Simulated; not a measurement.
# Sr2PtBr6, r2SCAN: a self-consistent calculation at fixed positions

Program: an electronic-structure code (development build), plane waves with its own PAW datasets. The cell is a known structure type with other elements put in, at an estimated volume. It was generated, and needn't be a real material.

## Input

Lengths are in Å, energies in eV and positions fractional. Keys for the starting density, mixing and convergence are left out.

```yaml
crystal:
  lattice:
    - [0.0, 5.056824, 5.056824]
    - [5.056824, 0.0, 5.056824]
    - [5.056824, 5.056824, 0.0]
  atoms:
    - { symbol: Sr, position: [0.25, 0.25, 0.25] }
    - { symbol: Sr, position: [0.75, 0.75, 0.75] }
    - { symbol: Pt, position: [0.0, 0.0, 0.0] }
    - { symbol: Br, position: [0.756, 0.244, 0.244] }
    - { symbol: Br, position: [0.244, 0.756, 0.244] }
    - { symbol: Br, position: [0.244, 0.756, 0.756] }
    - { symbol: Br, position: [0.756, 0.244, 0.756] }
    - { symbol: Br, position: [0.244, 0.244, 0.756] }
    - { symbol: Br, position: [0.756, 0.756, 0.244] }
kpoints:
  mp_grid: { grid: [3, 3, 3], shift: [0.0, 0.0, 0.0] }
magnetization:
  spin_polarized: false
scf:
  occupations: { method: fermi_dirac }
  lower_state_search: "off"
hamiltonian:
  pseudopotentials: { kind: paw }
  xc: r2scan
basis:
  ecutwfc: 500
```

## Result

- Free energy: -36416.2094 eV per cell, -4046.2455 eV per atom (its zero depends on the PAW datasets)
- Energy extrapolated to zero smearing: -36416.1378 eV per cell
- Valence electrons: 80
- k-points at the start of the run: 4
- Spin: not polarised

Electrons near each atom are the smooth valence density's integral over a sphere (radii in Å: Sr 1.40, Pt 1.40, Br 1.40). The spheres may overlap, only waves up to 11 Å⁻¹ are summed, and the values aren't ionic charges.

| Atom | Electrons |
|---|---|
| Sr 1 | 7.83 |
| Sr 2 | 7.83 |
| Pt 3 | 17.29 |
| Br 4 | 6.20 |
| Br 5 | 6.20 |
| Br 6 | 6.20 |
| Br 7 | 6.20 |
| Br 8 | 6.20 |
| Br 9 | 6.20 |

Long-wave Fourier components of the smooth valence density, as its integral over the cell times exp(-iG·r), in electrons:

| h k l | d, Å | Re | Im |
|---|---|---|---|
| 1 1 1 | 5.839 | 16.7 | 0.00 |
| 0 0 1 | 5.839 | 16.7 | 0.00 |
| 0 1 0 | 5.839 | 16.7 | 0.00 |
| 1 0 0 | 5.839 | 16.7 | 0.00 |
| 0 1 1 | 5.057 | 11.5 | 0.00 |
| 1 0 1 | 5.057 | 11.5 | 0.00 |
| 1 1 0 | 5.057 | 11.5 | 0.00 |
| 1 2 1 | 3.576 | 15.8 | 0.00 |
| 2 1 1 | 3.576 | 15.8 | 0.00 |
| 0 1 -1 | 3.576 | 15.8 | 0.00 |
| 1 0 -1 | 3.576 | 15.8 | 0.00 |
| 1 1 2 | 3.576 | 15.8 | 0.00 |
| 1 -1 0 | 3.576 | 15.8 | 0.00 |
| 0 1 2 | 3.049 | 10.8 | 0.00 |

This state isn't known to be the ground state.
